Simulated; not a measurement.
# H8Ta4, PBE: a self-consistent calculation at fixed positions

Program: an electronic-structure code (development build), plane waves with its own PAW datasets. The cell is a known structure type with other elements put in, then strained and with its atoms displaced. It was generated, and needn't be a real material.

## Input

Lengths are in Å, energies in eV and positions fractional. Keys for the starting density, mixing and convergence are left out.

```yaml
crystal:
  lattice:
    - [4.592203, 0.09647, 0.102946]
    - [-2.212556, 3.797174, 0.036199]
    - [0.168518, 0.165716, 7.100329]
  atoms:
    - { symbol: H, position: [0.841342, 0.683491, 0.266153] }
    - { symbol: H, position: [0.174633, 0.879336, 0.748708] }
    - { symbol: H, position: [0.349495, 0.14863, 0.244557] }
    - { symbol: H, position: [0.166446, 0.360349, 0.761423] }
    - { symbol: H, position: [0.826348, 0.136441, 0.256812] }
    - { symbol: H, position: [0.704071, 0.85817, 0.762032] }
    - { symbol: Ta, position: [0.292475, 0.629094, 0.051444] }
    - { symbol: Ta, position: [0.665859, 0.319558, 0.53714] }
    - { symbol: Ta, position: [0.325267, 0.630114, 0.443472] }
    - { symbol: Ta, position: [0.67591, 0.370149, 0.945671] }
    - { symbol: H, position: [0.028537, 0.975391, 0.993863] }
    - { symbol: H, position: [0.987636, 0.9663, 0.527769] }
kpoints:
  mp_grid: { grid: [5, 5, 3], shift: [0.5, 0.5, 0.5] }
magnetization:
  spin_polarized: false
scf:
  occupations: { method: fermi_dirac }
  lower_state_search: "off"
hamiltonian:
  pseudopotentials: { kind: paw }
  xc: pbe
basis:
  ecutwfc: 420
```

## Result

- Free energy: -39843.7720 eV per cell, -3320.3143 eV per atom (its zero depends on the PAW datasets)
- Energy extrapolated to zero smearing: -39843.6542 eV per cell
- Valence electrons: 60
- k-points at the start of the run: 38
- Spin: not polarised

Electrons near each atom are the smooth valence density's integral over a sphere (radii in Å: H 0.66, Ta 1.40). The spheres may overlap, only waves up to 11 Å⁻¹ are summed, and the values aren't ionic charges.

| Atom | Electrons |
|---|---|
| H 1 | 0.52 |
| H 2 | 0.50 |
| H 3 | 0.53 |
| H 4 | 0.53 |
| H 5 | 0.52 |
| H 6 | 0.51 |
| Ta 7 | 11.24 |
| Ta 8 | 11.23 |
| Ta 9 | 11.24 |
| Ta 10 | 11.19 |
| H 11 | 0.52 |
| H 12 | 0.50 |

Long-wave Fourier components of the smooth valence density, as its integral over the cell times exp(-iG·r), in electrons:

| h k l | d, Å | Re | Im |
|---|---|---|---|
| 0 0 1 | 7.090 | -0.20 | -0.94 |
| 1 0 0 | 4.010 | -12.0 | -0.85 |
| 1 -1 0 | 3.868 | -12.5 | -0.08 |
| 0 1 0 | 3.840 | -18.1 | -1.18 |
| 1 0 1 | 3.588 | -5.67 | -0.80 |
| 0 0 2 | 3.545 | 22.3 | 2.04 |
| 0 1 1 | 3.441 | 4.33 | 2.47 |
| 1 -1 1 | 3.417 | 7.61 | -0.67 |
| 1 0 -1 | 3.401 | 8.95 | -1.00 |
| 1 -1 -1 | 3.374 | -6.65 | -1.69 |
| 0 1 -1 | 3.315 | -7.71 | 0.39 |
| 1 0 2 | 2.742 | -8.66 | -1.15 |
| 0 1 2 | 2.665 | -10.9 | -2.92 |
| 1 -1 2 | 2.633 | -7.04 | 0.06 |

This state isn't known to be the ground state.
